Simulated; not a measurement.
# AlMg2K2, RPBE: a self-consistent calculation at fixed positions

Program: an electronic-structure code (development build), plane waves with its own PAW datasets. The cell is a known structure type with other elements put in, then strained and with its atoms displaced. It was generated, and needn't be a real material.

## Input

Lengths are in Å, energies in eV and positions fractional. Keys for the starting density, mixing and convergence are left out.

```yaml
crystal:
  lattice:
    - [4.942673, 0.044601, 0.114302]
    - [-2.432711, 4.026774, -0.03533]
    - [0.185925, 0.040986, 7.954106]
  atoms:
    - { symbol: Al, position: [0.012727, 0.000374, 0.013517] }
    - { symbol: Mg, position: [0.327633, 0.645609, 0.631521] }
    - { symbol: Mg, position: [0.670303, 0.342344, 0.358996] }
    - { symbol: K, position: [0.323917, 0.651574, 0.257094] }
    - { symbol: K, position: [0.660547, 0.326811, 0.766348] }
kpoints:
  mp_grid: { grid: [4, 5, 3], shift: [0.0, 0.5, 0.5] }
magnetization:
  spin_polarized: false
scf:
  occupations: { method: fermi_dirac }
  lower_state_search: "off"
hamiltonian:
  pseudopotentials: { kind: paw }
  xc: rpbe
basis:
  ecutwfc: 420
```

## Result

- Free energy: -7472.9139 eV per cell, -1494.5828 eV per atom (its zero depends on the PAW datasets)
- Energy extrapolated to zero smearing: -7472.8499 eV per cell
- Valence electrons: 41
- k-points at the start of the run: 31
- Spin: not polarised

Electrons near each atom are the smooth valence density's integral over a sphere (radii in Å: Al 1.40, Mg 1.40, K 1.40). The spheres may overlap, only waves up to 11 Å⁻¹ are summed, and the values aren't ionic charges.

| Atom | Electrons |
|---|---|
| Al 1 | 1.66 |
| Mg 2 | 8.83 |
| Mg 3 | 8.83 |
| K 4 | 7.96 |
| K 5 | 7.93 |

Long-wave Fourier components of the smooth valence density, as its integral over the cell times exp(-iG·r), in electrons:

| h k l | d, Å | Re | Im |
|---|---|---|---|
| 0 0 1 | 7.947 | -9.36 | -0.61 |
| 1 0 0 | 4.250 | -12.6 | -0.44 |
| 1 -1 0 | 4.182 | -12.0 | 0.22 |
| 0 1 0 | 4.048 | -14.5 | -0.82 |
| 0 0 2 | 3.974 | -13.2 | 1.48 |
| 1 0 1 | 3.820 | 5.53 | 0.64 |
| 1 -1 1 | 3.754 | 5.06 | -1.10 |
| 1 0 -1 | 3.680 | 5.39 | 1.34 |
| 1 -1 -1 | 3.650 | 5.24 | -1.45 |
| 0 1 1 | 3.622 | 6.92 | -0.39 |
| 0 1 -1 | 3.593 | 5.99 | -1.21 |
| 1 0 2 | 2.970 | -6.56 | -1.25 |
| 1 -1 2 | 2.931 | 18.7 | -0.57 |
| 0 1 2 | 2.850 | 17.9 | 0.71 |

This state isn't known to be the ground state.
